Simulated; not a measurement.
# K2Ti2Li2, a composed functional: a self-consistent calculation at fixed positions

Program: an electronic-structure code (development build), plane waves with its own PAW datasets. The cell is a known structure type with other elements put in, then strained and with its atoms displaced. It was generated, and needn't be a real material.

## Input

Lengths are in Å, energies in eV and positions fractional. Keys for the starting density, mixing and convergence are left out.

```yaml
crystal:
  lattice:
    - [2.579637, 4.458464, 0.000597]
    - [-2.573206, 4.454751, -0.002955]
    - [0.005834, -0.002236, 8.469333]
  atoms:
    - { symbol: K, position: [0.01213, 0.004206, 0.998902] }
    - { symbol: K, position: [0.005855, 0.991161, 0.489956] }
    - { symbol: Ti, position: [0.68068, 0.6439, 0.250381] }
    - { symbol: Ti, position: [0.348647, 0.315843, 0.730037] }
    - { symbol: Li, position: [0.335205, 0.350635, 0.24659] }
    - { symbol: Li, position: [0.655494, 0.656154, 0.732197] }
kpoints:
  mp_grid: { grid: [4, 4, 2], shift: [0.5, 0.0, 0.0] }
magnetization:
  spin_polarized: false
scf:
  occupations: { method: cold, width: 0.0167 }
  lower_state_search: "off"
hamiltonian:
  pseudopotentials: { kind: paw }
  xc: { exchange: { rpw86: 0.77, slater: 0.23 }, correlation: pbe }
basis:
  ecutwfc: 420
```

## Result

- Free energy: -8473.9569 eV per cell, -1412.3262 eV per atom (its zero depends on the PAW datasets)
- Energy extrapolated to zero smearing: -8473.9567 eV per cell
- Valence electrons: 48
- k-points at the start of the run: 16
- Spin: not polarised

Electrons near each atom are the smooth valence density's integral over a sphere (radii in Å: K 1.40, Ti 1.40, Li 1.40). The spheres may overlap, only waves up to 11 Å⁻¹ are summed, and the values aren't ionic charges.

| Atom | Electrons |
|---|---|
| K 1 | 7.86 |
| K 2 | 7.88 |
| Ti 3 | 10.45 |
| Ti 4 | 10.44 |
| Li 5 | 2.56 |
| Li 6 | 2.55 |

Long-wave Fourier components of the smooth valence density, as its integral over the cell times exp(-iG·r), in electrons:

| h k l | d, Å | Re | Im |
|---|---|---|---|
| 0 0 1 | 8.469 | -1.66 | -0.56 |
| 1 0 0 | 4.464 | 1.56 | 0.03 |
| 0 1 0 | 4.458 | 1.21 | -0.94 |
| 1 1 0 | 4.457 | 2.60 | -0.87 |
| 0 0 2 | 4.235 | -9.22 | -1.87 |
| 1 0 1 | 3.950 | 11.9 | -1.40 |
| 0 1 -1 | 3.947 | -10.6 | -1.41 |
| 1 0 -1 | 3.947 | -10.4 | 2.15 |
| 1 1 -1 | 3.945 | 11.7 | -0.59 |
| 1 1 1 | 3.943 | -10.5 | -2.17 |
| 0 1 1 | 3.943 | 11.7 | 1.88 |
| 1 0 2 | 3.074 | 18.2 | 0.69 |
| 0 1 -2 | 3.073 | 21.2 | -0.82 |
| 1 0 -2 | 3.071 | 20.6 | -3.38 |

This state isn't known to be the ground state.
